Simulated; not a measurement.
# Au2S4Tl4, a composed functional: a self-consistent calculation at fixed positions

Program: an electronic-structure code (development build), plane waves with its own PAW datasets. The cell is a known structure type with other elements put in, at an estimated volume. It was generated, and needn't be a real material.

## Input

Lengths are in Å, energies in eV and positions fractional. Keys for the starting density, mixing and convergence are left out.

```yaml
crystal:
  lattice:
    - [0.0, 0.0, 5.944539]
    - [6.668967, 0.0, 0.0]
    - [3.334483, 6.078265, -2.97227]
  atoms:
    - { symbol: Au, position: [0.25, 0.0, 0.0] }
    - { symbol: Au, position: [0.75, 0.0, 0.0] }
    - { symbol: S, position: [0.8965, 0.2988, 0.793] }
    - { symbol: S, position: [0.1035, 0.7012, 0.207] }
    - { symbol: S, position: [0.6035, 0.0918, 0.207] }
    - { symbol: S, position: [0.3965, 0.9082, 0.793] }
    - { symbol: Tl, position: [0.1478, 0.1972, 0.2956] }
    - { symbol: Tl, position: [0.8522, 0.8028, 0.7044] }
    - { symbol: Tl, position: [0.3522, 0.4928, 0.7044] }
    - { symbol: Tl, position: [0.6478, 0.5072, 0.2956] }
kpoints:
  mp_grid: { grid: [4, 3, 3], shift: [0.5, 0.0, 0.5] }
magnetization:
  spin_polarized: false
scf:
  occupations: { method: fermi_dirac }
  lower_state_search: "off"
hamiltonian:
  pseudopotentials: { kind: paw }
  xc: { exchange: r2scan, correlation: pbesol }
basis:
  ecutwfc: 500
```

## Result

- Free energy: -75880.7409 eV per cell, -7588.0741 eV per atom (its zero depends on the PAW datasets)
- Energy extrapolated to zero smearing: -75880.6271 eV per cell
- Valence electrons: 114
- k-points at the start of the run: 12
- Spin: not polarised

Electrons near each atom are the smooth valence density's integral over a sphere (radii in Å: Au 1.40, S 1.32, Tl 1.40). The spheres may overlap, only waves up to 11 Å⁻¹ are summed, and the values aren't ionic charges.

| Atom | Electrons |
|---|---|
| Au 1 | 18.22 |
| Au 2 | 18.22 |
| S 3 | 5.48 |
| S 4 | 5.48 |
| S 5 | 5.48 |
| S 6 | 5.48 |
| Tl 7 | 11.18 |
| Tl 8 | 11.18 |
| Tl 9 | 11.18 |
| Tl 10 | 11.18 |

Long-wave Fourier components of the smooth valence density, as its integral over the cell times exp(-iG·r), in electrons:

| h k l | d, Å | Re | Im |
|---|---|---|---|
| 0 0 1 | 6.078 | 26.4 | 0.00 |
| 0 1 0 | 5.847 | 23.8 | 0.00 |
| 0 1 1 | 5.847 | 23.8 | 0.00 |
| 1 1 -1 | 3.584 | 13.5 | 0.00 |
| 1 -1 -2 | 3.584 | -13.5 | 0.00 |
| 1 1 1 | 3.584 | -13.5 | 0.00 |
| 1 -1 0 | 3.584 | 13.5 | 0.00 |
| 0 1 2 | 3.463 | 41.1 | 0.00 |
| 0 1 -1 | 3.463 | 41.1 | 0.00 |
| 0 2 1 | 3.334 | 4.45 | 0.00 |
| 0 0 2 | 3.039 | -9.30 | 0.00 |
| 2 0 -1 | 2.972 | 14.7 | 0.00 |
| 0 2 0 | 2.924 | 23.5 | 0.00 |
| 0 2 2 | 2.924 | 23.5 | 0.00 |

This state isn't known to be the ground state.
